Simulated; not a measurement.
# Ti2Pr2Ge2, r2SCAN: a self-consistent calculation at fixed positions

Program: an electronic-structure code (development build), plane waves with its own PAW datasets. The cell matches entry 1526895 of the Crystallography Open Database, at 1.018 times its volume per atom.

## Input

Lengths are in Å, energies in eV and positions fractional. Keys for the starting density, mixing and convergence are left out.

```yaml
crystal:
  lattice:
    - [4.14159479, 0.0, 0.0]
    - [0.0, 4.14159479, 0.0]
    - [0.0, 0.0, 7.91902702]
  atoms:
    - { symbol: Ti, position: [0.75, 0.25, 0.0] }
    - { symbol: Ti, position: [0.25, 0.75, 0.0] }
    - { symbol: Pr, position: [0.25, 0.25, 0.65] }
    - { symbol: Pr, position: [0.75, 0.75, 0.35] }
    - { symbol: Ge, position: [0.25, 0.25, 0.222] }
    - { symbol: Ge, position: [0.75, 0.75, 0.778] }
kpoints:
  mp_grid: { grid: [4, 4, 3], shift: [0.0, 0.0, 0.5] }
magnetization:
  spin_polarized: true
scf:
  occupations: { method: fermi_dirac, width: 0.0711 }
hamiltonian:
  pseudopotentials: { kind: paw }
  xc: r2scan
basis:
  ecutwfc: 500
```

## Result

- Free energy: -27516.3830 eV per cell, -4586.0638 eV per atom (its zero depends on the PAW datasets)
- Energy extrapolated to zero smearing: -27516.3286 eV per cell
- Valence electrons: 78
- k-points at the start of the run: 12
- Spin: collinear
- Total spin moment of the cell: about 8.5 μB

Electrons near each atom are the smooth valence density's integral over a sphere (radii in Å: Ti 1.40, Pr 1.40, Ge 1.40). The spheres may overlap, only waves up to 11 Å⁻¹ are summed, and the values aren't ionic charges. The spin moments are the program's own, from other spheres that don't overlap.

| Atom | Electrons | Spin moment, μB |
|---|---|---|
| Ti 1 | 10.89 | 0.99 |
| Ti 2 | 10.89 | 0.99 |
| Pr 3 | 10.48 | 2.39 |
| Pr 4 | 10.48 | 2.39 |
| Ge 5 | 13.20 | -0.09 |
| Ge 6 | 13.20 | -0.09 |

Long-wave Fourier components of the smooth valence density, as its integral over the cell times exp(-iG·r), in electrons:

| h k l | d, Å | Re | Im |
|---|---|---|---|
| 0 0 1 | 7.919 | 13.4 | 0.00 |
| 0 0 2 | 3.959 | -8.39 | 0.00 |
| 0 1 1 | 3.670 | -9.72 | 0.00 |
| 0 1 -1 | 3.670 | 9.72 | 0.00 |
| 1 0 1 | 3.670 | -9.72 | 0.00 |
| 1 0 -1 | 3.670 | 9.72 | 0.00 |
| 1 1 0 | 2.929 | -15.8 | 0.00 |
| 1 -1 0 | 2.929 | 15.8 | 0.00 |
| 0 1 2 | 2.862 | -16.4 | 0.00 |
| 0 1 -2 | 2.862 | 16.4 | 0.00 |
| 1 0 2 | 2.862 | -16.4 | 0.00 |
| 1 0 -2 | 2.862 | 16.4 | 0.00 |
| 1 1 1 | 2.747 | 16.0 | 0.00 |
| 1 1 -1 | 2.747 | 16.0 | 0.00 |

This state isn't known to be the ground state. An open f shell has many self-consistent states, and a run often ends in a higher one.
